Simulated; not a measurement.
# S6Sn2Cu4, PBE: a self-consistent calculation at fixed positions

Program: an electronic-structure code (development build), plane waves with its own PAW datasets. The cell is a known structure type with other elements put in, then strained and with its atoms displaced. It was generated, and needn't be a real material.

## Input

Lengths are in Å, energies in eV and positions fractional. Keys for the starting density, mixing and convergence are left out.

```yaml
crystal:
  lattice:
    - [3.238532, 5.595068, -0.031949]
    - [3.270795, -5.613723, 0.010224]
    - [2.153414, 0.016845, -6.165593]
  atoms:
    - { symbol: S, position: [0.758863, 0.237665, 0.019792] }
    - { symbol: S, position: [0.244342, 0.763084, 0.514787] }
    - { symbol: Sn, position: [0.452052, 0.266634, 0.902163] }
    - { symbol: Sn, position: [0.275009, 0.451904, 0.392513] }
    - { symbol: S, position: [0.060616, 0.902654, 0.012238] }
    - { symbol: S, position: [0.903402, 0.056042, 0.516974] }
    - { symbol: Cu, position: [0.78116, 0.9511, 0.877915] }
    - { symbol: Cu, position: [0.948884, 0.785231, 0.378665] }
    - { symbol: Cu, position: [0.62563, 0.104457, 0.377551] }
    - { symbol: Cu, position: [0.118818, 0.629278, 0.886973] }
    - { symbol: S, position: [0.415535, 0.595091, 0.990343] }
    - { symbol: S, position: [0.58969, 0.405473, 0.499565] }
kpoints:
  mp_grid: { grid: [4, 4, 3], shift: [0.5, 0.5, 0.5] }
magnetization:
  spin_polarized: false
scf:
  occupations: { method: fermi_dirac }
  lower_state_search: "off"
hamiltonian:
  pseudopotentials: { kind: paw }
  xc: pbe
basis:
  ecutwfc: 420
```

## Result

- Free energy: -43964.7763 eV per cell, -3663.7314 eV per atom (its zero depends on the PAW datasets)
- Energy extrapolated to zero smearing: -43964.7707 eV per cell
- Valence electrons: 140
- k-points at the start of the run: 24
- Spin: not polarised

Electrons near each atom are the smooth valence density's integral over a sphere (radii in Å: S 1.32, Sn 1.40, Cu 1.40). The spheres may overlap, only waves up to 11 Å⁻¹ are summed, and the values aren't ionic charges.

| Atom | Electrons |
|---|---|
| S 1 | 5.57 |
| S 2 | 5.52 |
| Sn 3 | 12.52 |
| Sn 4 | 12.48 |
| S 5 | 5.57 |
| S 6 | 5.57 |
| Cu 7 | 19.02 |
| Cu 8 | 18.95 |
| Cu 9 | 18.96 |
| Cu 10 | 18.92 |
| S 11 | 5.55 |
| S 12 | 5.50 |

Long-wave Fourier components of the smooth valence density, as its integral over the cell times exp(-iG·r), in electrons:

| h k l | d, Å | Re | Im |
|---|---|---|---|
| 0 0 1 | 6.158 | 1.04 | -1.01 |
| 1 -1 0 | 5.604 | -7.84 | 1.17 |
| 0 1 0 | 5.402 | 11.4 | 10.5 |
| 1 0 0 | 5.366 | 8.42 | 9.45 |
| 0 1 1 | 4.809 | -6.77 | -0.17 |
| 1 0 1 | 4.807 | 5.99 | -0.92 |
| 1 -1 1 | 4.160 | -8.49 | 5.05 |
| 1 -1 -1 | 4.129 | 5.73 | 4.91 |
| 0 1 -1 | 3.580 | 0.66 | 5.40 |
| 1 0 -1 | 3.559 | -1.45 | -6.34 |
| 1 1 1 | 3.206 | 1.70 | 1.74 |
| 1 -2 0 | 3.203 | -1.37 | 1.91 |
| 2 -1 0 | 3.180 | -0.96 | -1.03 |
| 1 0 2 | 3.093 | -9.52 | 4.77 |

This state isn't known to be the ground state.
